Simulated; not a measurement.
# F7OBa2Cu2, r2SCAN: a self-consistent calculation at fixed positions

Program: an electronic-structure code (development build), plane waves with its own PAW datasets. The cell is a crystal's, with a point defect. It was generated, and needn't be a real material.

## Input

Lengths are in Å, energies in eV and positions fractional. Keys for the starting density, mixing and convergence are left out.

```yaml
crystal:
  lattice:
    - [4.566426, -0.037955, 0.071311]
    - [2.342452, -6.81609, 0.030576]
    - [-0.088437, -0.004036, -5.84425]
  atoms:
    - { symbol: F, position: [0.95931, 0.143036, 0.981454] }
    - { symbol: O, position: [0.051857, 0.873933, 0.480233] }
    - { symbol: F, position: [0.536718, 0.039964, 0.653003] }
    - { symbol: F, position: [0.534045, 0.975405, 0.191861] }
    - { symbol: F, position: [0.343763, 0.409576, 0.776925] }
    - { symbol: F, position: [0.7312, 0.58283, 0.24049] }
    - { symbol: F, position: [0.400772, 0.340762, 0.225584] }
    - { symbol: F, position: [0.664455, 0.654825, 0.760886] }
    - { symbol: Ba, position: [0.146107, 0.733188, 0.008156] }
    - { symbol: Ba, position: [0.828263, 0.293976, 0.466192] }
    - { symbol: Cu, position: [0.403169, 0.198696, 0.98095] }
    - { symbol: Cu, position: [0.628735, 0.787954, 0.493321] }
kpoints:
  mp_grid: { grid: [4, 3, 3], shift: [0.0, 0.5, 0.5] }
magnetization:
  spin_polarized: false
scf:
  occupations: { method: gaussian, width: 0.0319 }
  lower_state_search: "off"
hamiltonian:
  pseudopotentials: { kind: paw }
  xc: r2scan
basis:
  ecutwfc: 500
```

## Result

- Free energy: -31435.2832 eV per cell, -2619.6069 eV per atom (its zero depends on the PAW datasets)
- Energy extrapolated to zero smearing: -31435.2820 eV per cell
- Valence electrons: 113
- k-points at the start of the run: 19
- Spin: not polarised

Electrons near each atom are the smooth valence density's integral over a sphere (radii in Å: F 0.96, O 0.95, Ba 1.40, Cu 1.40). The spheres may overlap, only waves up to 11 Å⁻¹ are summed, and the values aren't ionic charges.

| Atom | Electrons |
|---|---|
| F 1 | 6.69 |
| O 2 | 5.40 |
| F 3 | 6.68 |
| F 4 | 6.70 |
| F 5 | 6.74 |
| F 6 | 6.75 |
| F 7 | 6.82 |
| F 8 | 6.75 |
| Ba 9 | 7.32 |
| Ba 10 | 7.38 |
| Cu 11 | 19.08 |
| Cu 12 | 18.72 |

Long-wave Fourier components of the smooth valence density, as its integral over the cell times exp(-iG·r), in electrons:

| h k l | d, Å | Re | Im |
|---|---|---|---|
| 0 1 0 | 6.796 | 9.38 | -1.54 |
| 0 0 1 | 5.842 | 2.60 | -1.19 |
| 0 1 1 | 4.434 | 0.05 | -28.5 |
| 0 1 -1 | 4.426 | -1.79 | -28.5 |
| 1 1 0 | 4.349 | -26.2 | 4.47 |
| 1 0 0 | 4.305 | -32.0 | 8.42 |
| 1 1 -1 | 3.538 | 5.31 | 17.1 |
| 1 0 -1 | 3.516 | -4.58 | -23.2 |
| 1 1 1 | 3.442 | -1.09 | 16.3 |
| 1 0 1 | 3.418 | 3.53 | -26.2 |
| 0 2 0 | 3.398 | -23.1 | -2.66 |
| 1 2 0 | 3.243 | 12.3 | -0.90 |
| 1 -1 0 | 3.188 | 18.1 | -4.71 |
| 0 2 1 | 2.940 | 5.79 | -25.4 |

This state isn't known to be the ground state.
